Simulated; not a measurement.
# SeBi2O2, r2SCAN: a self-consistent calculation at fixed positions

Program: an electronic-structure code (development build), plane waves with its own PAW datasets. The cell matches entry 1541953 of the Crystallography Open Database, at 1.031 times its volume per atom.

## Input

Lengths are in Å, energies in eV and positions fractional. Keys for the starting density, mixing and convergence are left out.

```yaml
crystal:
  lattice:
    - [0.0, 3.931158, 0.0]
    - [3.931158, 0.0, 0.0]
    - [1.965579, 1.965579, -6.169523]
  atoms:
    - { symbol: Se, position: [0.0, 0.0, 0.0] }
    - { symbol: Bi, position: [0.353, 0.353, 0.294] }
    - { symbol: Bi, position: [0.647, 0.647, 0.706] }
    - { symbol: O, position: [0.5, 0.0, 0.0] }
    - { symbol: O, position: [0.0, 0.5, 0.0] }
kpoints:
  mp_grid: { grid: [5, 5, 3], shift: [0.0, 0.0, 0.5] }
magnetization:
  spin_polarized: false
scf:
  occupations: { method: fermi_dirac, width: 0.0616 }
  lower_state_search: "off"
hamiltonian:
  pseudopotentials: { kind: paw }
  xc: r2scan
basis:
  ecutwfc: 500
```

## Result

- Free energy: -31431.2794 eV per cell, -6286.2559 eV per atom (its zero depends on the PAW datasets)
- Energy extrapolated to zero smearing: -31431.2663 eV per cell
- Valence electrons: 58
- k-points at the start of the run: 24
- Spin: not polarised

Electrons near each atom are the smooth valence density's integral over a sphere (radii in Å: Se 1.40, Bi 1.40, O 0.95). The spheres may overlap, only waves up to 11 Å⁻¹ are summed, and the values aren't ionic charges.

| Atom | Electrons |
|---|---|
| Se 1 | 15.57 |
| Bi 2 | 12.59 |
| Bi 3 | 12.59 |
| O 4 | 5.72 |
| O 5 | 5.72 |

Long-wave Fourier components of the smooth valence density, as its integral over the cell times exp(-iG·r), in electrons:

| h k l | d, Å | Re | Im |
|---|---|---|---|
| 0 0 1 | 6.170 | 18.6 | 0.00 |
| 0 1 0 | 3.746 | 0.68 | 0.00 |
| 0 1 1 | 3.746 | 0.68 | 0.00 |
| 1 0 0 | 3.746 | 0.68 | 0.00 |
| 1 0 1 | 3.746 | 0.68 | 0.00 |
| 0 0 2 | 3.085 | 6.09 | 0.00 |
| 0 1 2 | 2.842 | 24.0 | 0.00 |
| 0 1 -1 | 2.842 | 24.0 | 0.00 |
| 1 0 2 | 2.842 | 24.0 | 0.00 |
| 1 0 -1 | 2.842 | 24.0 | 0.00 |
| 1 1 1 | 2.780 | 16.2 | 0.00 |
| 1 -1 0 | 2.780 | 16.2 | 0.00 |
| 1 1 0 | 2.534 | -1.65 | 0.00 |
| 1 1 2 | 2.534 | -1.65 | 0.00 |

This state isn't known to be the ground state.
